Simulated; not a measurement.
# S4Sb4I4, r2SCAN: a self-consistent calculation at fixed positions

Program: an electronic-structure code (development build), plane waves with its own PAW datasets. The cell is strained, with displaced atoms. It was generated, and needn't be a real material.

## Input

Lengths are in Å, energies in eV and positions fractional. Keys for the starting density, mixing and convergence are left out.

```yaml
crystal:
  lattice:
    - [8.758019, -0.146399, 0.079429]
    - [-0.174064, 10.190651, -0.079673]
    - [0.038223, -0.032247, 4.186575]
  atoms:
    - { symbol: S, position: [0.823025, 0.038706, 0.213184] }
    - { symbol: S, position: [0.161429, 0.951457, 0.764469] }
    - { symbol: S, position: [0.319219, 0.459788, 0.196508] }
    - { symbol: S, position: [0.654763, 0.542074, 0.720572] }
    - { symbol: Sb, position: [0.114975, 0.113785, 0.256375] }
    - { symbol: Sb, position: [0.875502, 0.878782, 0.65765] }
    - { symbol: Sb, position: [0.62965, 0.367038, 0.231179] }
    - { symbol: Sb, position: [0.370243, 0.612285, 0.730202] }
    - { symbol: I, position: [0.494655, 0.840574, 0.278942] }
    - { symbol: I, position: [0.502591, 0.15743, 0.717944] }
    - { symbol: I, position: [0.982444, 0.668256, 0.294273] }
    - { symbol: I, position: [0.99867, 0.318907, 0.723272] }
kpoints:
  mp_grid: { grid: [2, 2, 4], shift: [0.0, 0.5, 0.5] }
magnetization:
  spin_polarized: false
scf:
  occupations: { method: fermi_dirac, width: 0.021 }
  lower_state_search: "off"
hamiltonian:
  pseudopotentials: { kind: paw }
  xc: r2scan
basis:
  ecutwfc: 500
```

## Result

- Free energy: -59734.7989 eV per cell, -4977.8999 eV per atom (its zero depends on the PAW datasets)
- Energy extrapolated to zero smearing: -59734.7989 eV per cell
- Valence electrons: 152
- k-points at the start of the run: 8
- Spin: not polarised

Electrons near each atom are the smooth valence density's integral over a sphere (radii in Å: S 1.32, Sb 1.40, I 1.40). The spheres may overlap, only waves up to 11 Å⁻¹ are summed, and the values aren't ionic charges.

| Atom | Electrons |
|---|---|
| S 1 | 5.23 |
| S 2 | 5.21 |
| S 3 | 5.20 |
| S 4 | 5.20 |
| Sb 5 | 12.81 |
| Sb 6 | 12.89 |
| Sb 7 | 12.71 |
| Sb 8 | 12.83 |
| I 9 | 15.06 |
| I 10 | 15.05 |
| I 11 | 15.10 |
| I 12 | 15.06 |

Long-wave Fourier components of the smooth valence density, as the integral over the cell of the density times exp(-iG·r), in electrons:

| h k l | d, Å | Re | Im |
|---|---|---|---|
| 0 1 0 | 10.185 | 3.48 | -0.86 |
| 1 0 0 | 8.753 | 1.02 | 2.01 |
| 1 -1 0 | 6.752 | 5.73 | 0.66 |
| 1 1 0 | 6.531 | 6.85 | 0.82 |
| 0 2 0 | 5.093 | -9.27 | -0.85 |
| 1 -2 0 | 4.468 | 18.9 | -2.62 |
| 2 0 0 | 4.377 | 43.4 | 2.55 |
| 1 2 0 | 4.339 | -25.7 | -4.17 |
| 0 0 1 | 4.186 | -15.1 | -1.24 |
| 2 -1 0 | 4.071 | 33.3 | -1.01 |
| 2 1 0 | 3.973 | -24.6 | -3.25 |
| 0 1 -1 | 3.892 | -13.9 | -5.12 |
| 0 1 1 | 3.851 | 6.43 | -8.61 |
| 1 0 1 | 3.803 | -1.87 | -4.78 |

This state isn't known to be the ground state.
